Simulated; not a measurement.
# Se2Lu2F2, PBE: a self-consistent calculation at fixed positions

Program: an electronic-structure code (development build), plane waves with its own PAW datasets. The cell is a known structure type with other elements put in, then strained and with its atoms displaced. It was generated, and needn't be a real material.

## Input

Lengths are in Å, energies in eV and positions fractional. Keys for the starting density, mixing and convergence are left out.

```yaml
crystal:
  lattice:
    - [4.223964, 0.005458, 0.015408]
    - [-2.107255, 3.60513, 0.028659]
    - [-2.07858, 1.286619, 8.645881]
  atoms:
    - { symbol: Se, position: [0.459374, 0.63133, 0.185872] }
    - { symbol: Se, position: [0.630307, 0.405092, 0.844346] }
    - { symbol: Lu, position: [0.525864, 0.492005, 0.511436] }
    - { symbol: F, position: [0.112778, 0.821429, 0.520172] }
    - { symbol: F, position: [0.818664, 0.13935, 0.509002] }
    - { symbol: Lu, position: [0.061413, 0.047828, 0.992836] }
kpoints:
  mp_grid: { grid: [5, 5, 2], shift: [0.0, 0.0, 0.5] }
magnetization:
  spin_polarized: false
scf:
  occupations: { method: fermi_dirac }
  lower_state_search: "off"
hamiltonian:
  pseudopotentials: { kind: paw }
  xc: pbe
basis:
  ecutwfc: 420
```

## Result

- Free energy: -42029.9910 eV per cell, -7004.9985 eV per atom (its zero depends on the PAW datasets)
- Energy extrapolated to zero smearing: -42029.9910 eV per cell
- Valence electrons: 96
- k-points at the start of the run: 25
- Spin: not polarised

Electrons near each atom are the smooth valence density's integral over a sphere (radii in Å: Se 1.40, Lu 1.40, F 0.96). The spheres may overlap, only waves up to 11 Å⁻¹ are summed, and the values aren't ionic charges.

| Atom | Electrons |
|---|---|
| Se 1 | 15.10 |
| Se 2 | 15.24 |
| Lu 3 | 22.69 |
| F 4 | 6.73 |
| F 5 | 6.71 |
| Lu 6 | 22.80 |

Long-wave Fourier components of the smooth valence density, as its integral over the cell times exp(-iG·r), in electrons:

| h k l | d, Å | Re | Im |
|---|---|---|---|
| 0 0 1 | 8.640 | 0.96 | 2.55 |
| 0 0 2 | 4.320 | 38.2 | -0.68 |
| 1 0 0 | 3.622 | -14.2 | 3.36 |
| 1 -1 -1 | 3.608 | -12.9 | 2.08 |
| 0 1 0 | 3.563 | -12.6 | -3.60 |
| 1 -1 0 | 3.502 | 40.0 | -7.18 |
| 1 0 -1 | 3.498 | 29.1 | -11.9 |
| 0 1 1 | 3.493 | 34.6 | -6.38 |
| 1 0 1 | 3.202 | 9.26 | -3.72 |
| 1 -1 -2 | 3.180 | 10.1 | -5.68 |
| 0 1 -1 | 3.125 | 7.29 | -4.65 |
| 0 1 2 | 2.989 | 26.3 | -8.65 |
| 1 -1 1 | 2.974 | 25.6 | -1.43 |
| 1 0 -2 | 2.961 | 24.1 | -6.41 |

This state isn't known to be the ground state.
